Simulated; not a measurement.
# Ta, a composed functional: a self-consistent calculation at fixed positions

Program: an electronic-structure code (development build), plane waves with its own PAW datasets. The cell is a known structure type with other elements put in, then strained and with its atoms displaced. It was generated, and needn't be a real material.

## Input

Lengths are in Å, energies in eV and positions fractional. Keys for the starting density, mixing and convergence are left out.

```yaml
crystal:
  lattice:
    - [-1.662349, 1.660899, 1.663203]
    - [1.662837, -1.666813, 1.669605]
    - [1.66027, 1.664734, -1.669117]
  atoms:
    - { symbol: Ta, position: [0.972015, 0.986529, 0.985367] }
kpoints:
  mp_grid: { grid: [8, 8, 8], shift: [0.0, 0.0, 0.5] }
magnetization:
  spin_polarized: false
scf:
  occupations: { method: fermi_dirac }
  lower_state_search: "off"
hamiltonian:
  pseudopotentials: { kind: paw }
  xc: { exchange: { rpw86: 0.23, rpbe: 0.77 }, correlation: vwn5 }
basis:
  ecutwfc: 420
```

## Result

- Free energy: -10044.1622 eV per cell, -10044.1622 eV per atom (its zero depends on the PAW datasets)
- Energy extrapolated to zero smearing: -10044.1378 eV per cell
- Valence electrons: 13
- k-points at the start of the run: 256
- Spin: not polarised

Electrons near each atom are the smooth valence density's integral over a sphere (radii in Å: Ta 1.40). The spheres may overlap, only waves up to 11 Å⁻¹ are summed, and the values aren't ionic charges.

| Atom | Electrons |
|---|---|
| Ta 1 | 11.35 |

Long-wave Fourier components of the smooth valence density, as its integral over the cell times exp(-iG·r), in electrons:

| h k l | d, Å | Re | Im |
|---|---|---|---|
| 0 1 -1 | 2.358 | 4.67 | -0.03 |
| 0 1 0 | 2.353 | 4.64 | 0.39 |
| 1 0 -1 | 2.353 | 4.63 | 0.39 |
| 1 -1 0 | 2.352 | 4.63 | 0.42 |
| 1 0 0 | 2.350 | 4.57 | 0.81 |
| 0 0 1 | 2.349 | 4.62 | 0.43 |
| 1 1 -1 | 1.666 | 2.19 | 0.37 |
| 1 -1 1 | 1.663 | 2.17 | 0.40 |
| 1 -1 -1 | 1.662 | 2.20 | 0.00 |
| 0 2 -1 | 1.361 | 1.04 | 0.08 |
| 1 1 -2 | 1.361 | 1.04 | 0.08 |
| 1 -2 1 | 1.360 | 1.04 | 0.10 |
| 1 -2 0 | 1.359 | 1.03 | 0.01 |
| 0 1 -2 | 1.359 | 1.03 | -0.10 |

This state isn't known to be the ground state.
